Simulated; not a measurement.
# RhTa, r2SCAN: a self-consistent calculation at fixed positions

Program: an electronic-structure code (development build), plane waves with its own PAW datasets. The cell is a known structure type with other elements put in, at an estimated volume. It was generated, and needn't be a real material.

## Input

Lengths are in Å, energies in eV and positions fractional. Keys for the starting density, mixing and convergence are left out.

```yaml
crystal:
  lattice:
    - [2.8585465, 0.0, 0.0]
    - [0.0, 2.8585465, 0.0]
    - [0.0, 0.0, 3.83117636]
  atoms:
    - { symbol: Rh, position: [0.5, 0.5, 0.5] }
    - { symbol: Ta, position: [0.0, 0.0, 0.0] }
kpoints:
  mp_grid: { grid: [6, 6, 5], shift: [0.5, 0.5, 0.0] }
magnetization:
  spin_polarized: false
scf:
  occupations: { method: fermi_dirac }
  lower_state_search: "off"
hamiltonian:
  pseudopotentials: { kind: paw }
  xc: r2scan
basis:
  ecutwfc: 500
```

## Result

- Free energy: -16360.6139 eV per cell, -8180.3069 eV per atom (its zero depends on the PAW datasets)
- Energy extrapolated to zero smearing: -16360.5902 eV per cell
- Valence electrons: 30
- k-points at the start of the run: 18
- Spin: not polarised

Electrons near each atom are the smooth valence density's integral over a sphere (radii in Å: Rh 1.40, Ta 1.40). The spheres may overlap, only waves up to 11 Å⁻¹ are summed, and the values aren't ionic charges.

| Atom | Electrons |
|---|---|
| Rh 1 | 16.54 |
| Ta 2 | 11.31 |

Long-wave Fourier components of the smooth valence density, as the integral over the cell of the density times exp(-iG·r), in electrons:

| h k l | d, Å | Re | Im |
|---|---|---|---|
| 0 0 1 | 3.831 | -4.34 | 0.00 |
| 0 1 0 | 2.858 | -4.12 | 0.00 |
| 1 0 0 | 2.858 | -4.12 | 0.00 |
| 0 1 1 | 2.291 | 12.5 | 0.00 |
| 0 1 -1 | 2.291 | 12.5 | 0.00 |
| 1 0 1 | 2.291 | 12.5 | 0.00 |
| 1 0 -1 | 2.291 | 12.5 | 0.00 |
| 1 1 0 | 2.021 | 10.2 | 0.00 |
| 1 -1 0 | 2.021 | 10.2 | 0.00 |
| 0 0 2 | 1.916 | 9.36 | 0.00 |
| 1 1 1 | 1.788 | -2.81 | 0.00 |
| 1 1 -1 | 1.788 | -2.81 | 0.00 |
| 1 -1 1 | 1.788 | -2.81 | 0.00 |
| 1 -1 -1 | 1.788 | -2.81 | 0.00 |

This state isn't known to be the ground state.
